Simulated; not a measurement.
# Se2TbRb, r2SCAN with spin-orbit coupling: a self-consistent calculation at fixed positions

Program: an electronic-structure code (development build), plane waves with its own PAW datasets. The cell is strained, with displaced atoms. It was generated, and needn't be a real material.

## Input

Lengths are in Å, energies in eV and positions fractional. Keys for the starting density, mixing and convergence are left out.

```yaml
crystal:
  lattice:
    - [2.140508, 3.663104, 0.050005]
    - [-2.119264, 3.65084, 0.013724]
    - [0.060646, -2.369297, 7.909551]
  atoms:
    - { symbol: Se, position: [0.310052, 0.233793, 0.678058] }
    - { symbol: Se, position: [0.799532, 0.795425, 0.340705] }
    - { symbol: Tb, position: [0.493881, 0.557806, 0.548534], spin: 6, spin_axis: [0.50449, 0.86334, 0.01179] }
    - { symbol: Rb, position: [0.976715, 0.995792, 0.996726] }
kpoints:
  mp_grid: { grid: [5, 5, 3], shift: [0.0, 0.5, 0.0] }
magnetization:
  noncollinear: true
  spin_orbit: true
scf:
  occupations: { method: fermi_dirac }
hamiltonian:
  pseudopotentials: { kind: paw_fr }
  xc: r2scan
basis:
  ecutwfc: 500
```

## Result

- Free energy: -24167.4612 eV per cell, -6041.8653 eV per atom (its zero depends on the PAW datasets)
- Energy extrapolated to zero smearing: -24167.4589 eV per cell
- Valence electrons: 60
- k-points at the start of the run: 75
- Spin: spinor wavefunctions
- Total spin moment of the cell: about (3.0, 5.2, 0.1) μB

Electrons near each atom are the smooth valence density's integral over a sphere (radii in Å: Se 1.40, Tb 1.40, Rb 1.40). The spheres may overlap, only waves up to 11 Å⁻¹ are summed, and the values aren't ionic charges. The spin moments are the program's own, under a smooth weight round each atom that overlaps its neighbours', so an atom can show some of a neighbour's spin and they needn't add up to the total.

| Atom | Electrons | Spin moment (x, y, z), μB |
|---|---|---|
| Se 1 | 15.44 | 0.01, 0.03, 0.00 |
| Se 2 | 15.10 | 0.00, 0.00, 0.00 |
| Tb 3 | 16.88 | 2.88, 4.92, 0.07 |
| Rb 4 | 7.47 | 0.00, 0.00, 0.00 |

Long-wave Fourier components of the smooth valence density, as its integral over the cell times exp(-iG·r), in electrons:

| h k l | d, Å | Re | Im |
|---|---|---|---|
| 0 0 1 | 7.929 | -23.5 | 6.11 |
| 0 0 2 | 3.965 | 3.39 | -6.05 |
| 1 0 0 | 3.659 | -8.76 | 0.48 |
| 0 1 0 | 3.625 | -2.35 | 4.32 |
| 1 1 -1 | 3.605 | -0.09 | -2.06 |
| 0 1 -1 | 3.514 | -5.13 | 0.01 |
| 1 1 0 | 3.512 | -4.51 | 6.88 |
| 1 0 -1 | 3.501 | -2.80 | 10.8 |
| 1 0 1 | 3.168 | 34.6 | -10.4 |
| 0 1 1 | 3.116 | 30.6 | -9.68 |
| 1 1 -2 | 3.091 | 29.4 | -0.72 |
| 1 1 1 | 2.924 | 6.57 | 1.04 |
| 0 1 -2 | 2.915 | 8.90 | -2.35 |
| 1 0 -2 | 2.883 | 13.1 | -10.5 |

This state isn't known to be the ground state. An open f shell has many self-consistent states, and a run often ends in a higher one.
